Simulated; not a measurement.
# Dy4S8Rb2Cu2, PBE: a self-consistent calculation at fixed positions

Program: an electronic-structure code (development build), plane waves with its own PAW datasets. The cell is a known structure type with other elements put in, then strained and with its atoms displaced. It was generated, and needn't be a real material.

## Input

Lengths are in Å, energies in eV and positions fractional. Keys for the starting density, mixing and convergence are left out.

```yaml
crystal:
  lattice:
    - [3.951012, -0.019412, -0.059109]
    - [2.008653, -6.467457, -0.03466]
    - [0.204847, -0.010362, -13.578579]
  atoms:
    - { symbol: Dy, position: [0.38847, 0.267258, 0.93972] }
    - { symbol: Dy, position: [0.664939, 0.737839, 0.442746] }
    - { symbol: Dy, position: [0.627536, 0.744299, 0.058904] }
    - { symbol: Dy, position: [0.363509, 0.281532, 0.574755] }
    - { symbol: S, position: [0.020092, 0.989565, 0.008665] }
    - { symbol: S, position: [0.993516, 0.99541, 0.514325] }
    - { symbol: Rb, position: [0.122208, 0.772123, 0.744386] }
    - { symbol: Rb, position: [0.904559, 0.225964, 0.263174] }
    - { symbol: S, position: [0.42497, 0.164526, 0.748971] }
    - { symbol: S, position: [0.594587, 0.861552, 0.250855] }
    - { symbol: S, position: [0.237464, 0.509367, 0.395552] }
    - { symbol: S, position: [0.730185, 0.533909, 0.904229] }
    - { symbol: S, position: [0.750374, 0.508144, 0.614366] }
    - { symbol: S, position: [0.246874, 0.472027, 0.105104] }
    - { symbol: Cu, position: [0.874284, 0.333833, 0.754473] }
    - { symbol: Cu, position: [0.164945, 0.670917, 0.253589] }
kpoints:
  mp_grid: { grid: [5, 3, 2], shift: [0.5, 0.0, 0.0] }
magnetization:
  spin_polarized: false
scf:
  occupations: { method: fermi_dirac }
  lower_state_search: "off"
hamiltonian:
  pseudopotentials: { kind: paw }
  xc: pbe
basis:
  ecutwfc: 420
```

## Result

- Free energy: -69431.7138 eV per cell, -4339.4821 eV per atom (its zero depends on the PAW datasets)
- Energy extrapolated to zero smearing: -69430.2719 eV per cell
- Valence electrons: 184
- k-points at the start of the run: 16
- Spin: not polarised

Electrons near each atom are the smooth valence density's integral over a sphere (radii in Å: Dy 1.40, S 1.32, Rb 1.40, Cu 1.40). The spheres may overlap, only waves up to 11 Å⁻¹ are summed, and the values aren't ionic charges.

| Atom | Electrons |
|---|---|
| Dy 1 | 17.99 |
| Dy 2 | 18.05 |
| Dy 3 | 18.05 |
| Dy 4 | 18.10 |
| S 5 | 5.42 |
| S 6 | 5.36 |
| Rb 7 | 7.51 |
| Rb 8 | 7.51 |
| S 9 | 5.62 |
| S 10 | 5.47 |
| S 11 | 5.59 |
| S 12 | 5.51 |
| S 13 | 5.62 |
| S 14 | 5.44 |
| Cu 15 | 18.96 |
| Cu 16 | 18.83 |

Long-wave Fourier components of the smooth valence density, as its integral over the cell times exp(-iG·r), in electrons:

| h k l | d, Å | Re | Im |
|---|---|---|---|
| 0 0 1 | 13.574 | 0.10 | 2.32 |
| 0 0 2 | 6.787 | 4.68 | -1.76 |
| 0 1 0 | 6.457 | -26.7 | 1.42 |
| 0 1 1 | 5.834 | 51.1 | -3.91 |
| 0 1 -1 | 5.828 | -48.1 | 1.18 |
| 0 1 2 | 4.681 | 7.85 | 2.96 |
| 0 1 -2 | 4.675 | 11.0 | 4.54 |
| 0 0 3 | 4.525 | 7.15 | 2.04 |
| 1 1 0 | 3.788 | -19.4 | 3.37 |
| 1 0 0 | 3.766 | -9.55 | -0.43 |
| 0 1 3 | 3.708 | 27.8 | -3.75 |
| 0 1 -3 | 3.703 | -28.8 | -1.06 |
| 1 1 1 | 3.676 | 12.3 | -4.26 |
| 1 0 1 | 3.656 | -12.0 | -0.91 |

This state isn't known to be the ground state.
